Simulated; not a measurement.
# Si2Se4, a composed functional: a self-consistent calculation at fixed positions

Program: an electronic-structure code (development build), plane waves with its own PAW datasets. The cell matches entry 2107125 of the Crystallography Open Database, at 0.990 times its volume per atom.

## Input

Lengths are in Å, energies in eV and positions fractional. Keys for the starting density, mixing and convergence are left out.

```yaml
crystal:
  lattice:
    - [0.0, 0.0, 5.831853]
    - [4.81868, -2.989186, 2.915927]
    - [4.81868, 2.989186, -2.915927]
  atoms:
    - { symbol: Si, position: [0.25, 0.0, 0.0] }
    - { symbol: Si, position: [0.75, 0.0, 0.0] }
    - { symbol: Se, position: [0.21163, 0.91179, 0.33505] }
    - { symbol: Se, position: [0.78837, 0.08821, 0.66495] }
    - { symbol: Se, position: [0.28837, 0.33505, 0.91179] }
    - { symbol: Se, position: [0.71163, 0.66495, 0.08821] }
kpoints:
  mp_grid: { grid: [4, 4, 4], shift: [0.0, 0.5, 0.5] }
magnetization:
  spin_polarized: false
scf:
  occupations: { method: methfessel_paxton, width: 0.0338 }
  lower_state_search: "off"
hamiltonian:
  pseudopotentials: { kind: paw }
  xc: { exchange: { slater: 0.2, rpw86: 0.8 }, correlation: lyp }
basis:
  ecutwfc: 420
```

## Result

- Free energy: -23162.0086 eV per cell, -3860.3348 eV per atom (its zero depends on the PAW datasets)
- Energy extrapolated to zero smearing: -23162.0086 eV per cell
- Valence electrons: 72
- k-points at the start of the run: 17
- Spin: not polarised

Electrons near each atom are the smooth valence density's integral over a sphere (radii in Å: Si 1.40, Se 1.40). The spheres may overlap, only waves up to 11 Å⁻¹ are summed, and the values aren't ionic charges.

| Atom | Electrons |
|---|---|
| Si 1 | 3.80 |
| Si 2 | 3.80 |
| Se 3 | 15.17 |
| Se 4 | 15.17 |
| Se 5 | 15.17 |
| Se 6 | 15.17 |

Long-wave Fourier components of the smooth valence density, as its integral over the cell times exp(-iG·r), in electrons:

| h k l | d, Å | Re | Im |
|---|---|---|---|
| 0 0 1 | 5.080 | 14.2 | 0.00 |
| 0 1 0 | 5.080 | 14.2 | 0.00 |
| 0 1 1 | 4.819 | 5.83 | 0.00 |
| 1 0 -2 | 3.155 | -43.7 | 0.00 |
| 1 1 1 | 3.155 | -43.7 | 0.00 |
| 1 2 0 | 3.155 | 43.7 | 0.00 |
| 1 -1 -1 | 3.155 | 43.7 | 0.00 |
| 0 1 -1 | 2.989 | -36.1 | 0.00 |
| 2 1 -1 | 2.916 | 41.3 | 0.00 |
| 0 1 2 | 2.830 | -5.29 | 0.00 |
| 0 2 1 | 2.830 | -5.29 | 0.00 |
| 1 0 1 | 2.564 | -12.9 | 0.00 |
| 1 1 -2 | 2.564 | -12.9 | 0.00 |
| 1 2 -1 | 2.564 | 12.9 | 0.00 |

This state isn't known to be the ground state.
